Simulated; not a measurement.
# Cl4Be2, r2SCAN: a self-consistent calculation at fixed positions

Program: an electronic-structure code (development build), plane waves with its own PAW datasets. The cell is a crystal's, with a point defect. It was generated, and needn't be a real material.

## Input

Lengths are in Å, energies in eV and positions fractional. Keys for the starting density, mixing and convergence are left out.

```yaml
crystal:
  lattice:
    - [-0.020048, -0.000293, 5.321292]
    - [5.450454, 0.042537, -0.020271]
    - [2.774717, 5.045806, -2.671056]
  atoms:
    - { symbol: Cl, position: [0.094295, 0.101391, 0.22153] }
    - { symbol: Cl, position: [0.893166, 0.94623, 0.784351] }
    - { symbol: Cl, position: [0.371535, 0.302455, 0.760697] }
    - { symbol: Be, position: [0.602634, 0.676844, 0.20721] }
    - { symbol: Cl, position: [0.276173, 0.965938, 0.045003] }
    - { symbol: Be, position: [0.726928, 0.999744, 0.981718] }
kpoints:
  mp_grid: { grid: [4, 4, 4], shift: [0.5, 0.5, 0.0] }
magnetization:
  spin_polarized: false
scf:
  occupations: { method: fermi_dirac, width: 0.0103 }
  lower_state_search: "off"
hamiltonian:
  pseudopotentials: { kind: paw }
  xc: r2scan
basis:
  ecutwfc: 500
```

## Result

- Free energy: -4515.9772 eV per cell, -752.6629 eV per atom (its zero depends on the PAW datasets)
- Energy extrapolated to zero smearing: -4515.9772 eV per cell
- Valence electrons: 32
- k-points at the start of the run: 32
- Spin: not polarised

Electrons near each atom are the smooth valence density's integral over a sphere (radii in Å: Cl 1.28, Be 1.31). The spheres may overlap, only waves up to 11 Å⁻¹ are summed, and the values aren't ionic charges.

| Atom | Electrons |
|---|---|
| Cl 1 | 6.33 |
| Cl 2 | 6.47 |
| Cl 3 | 6.39 |
| Be 4 | 1.76 |
| Cl 5 | 6.77 |
| Be 6 | 2.52 |

Long-wave Fourier components of the smooth valence density, as the integral over the cell of the density times exp(-iG·r), in electrons:

| h k l | d, Å | Re | Im |
|---|---|---|---|
| 0 0 1 | 5.024 | 9.18 | 3.07 |
| 0 1 1 | 4.822 | 9.08 | -1.17 |
| 0 1 0 | 4.759 | 13.4 | -4.22 |
| 1 0 -1 | 4.702 | 3.38 | -0.53 |
| 1 0 0 | 4.702 | 2.88 | -6.88 |
| 1 -1 -1 | 3.822 | 0.51 | -6.59 |
| 1 1 0 | 3.793 | 1.53 | -0.61 |
| 1 -1 -2 | 3.058 | -9.19 | -3.17 |
| 1 1 1 | 3.043 | -10.4 | -3.50 |
| 1 -1 0 | 3.026 | 8.86 | -2.32 |
| 1 1 -1 | 3.011 | 11.1 | -2.05 |
| 0 1 2 | 2.874 | -1.22 | 2.93 |
| 1 0 -2 | 2.835 | -0.18 | -0.63 |
| 1 0 1 | 2.834 | -2.04 | -4.35 |

This state isn't known to be the ground state.
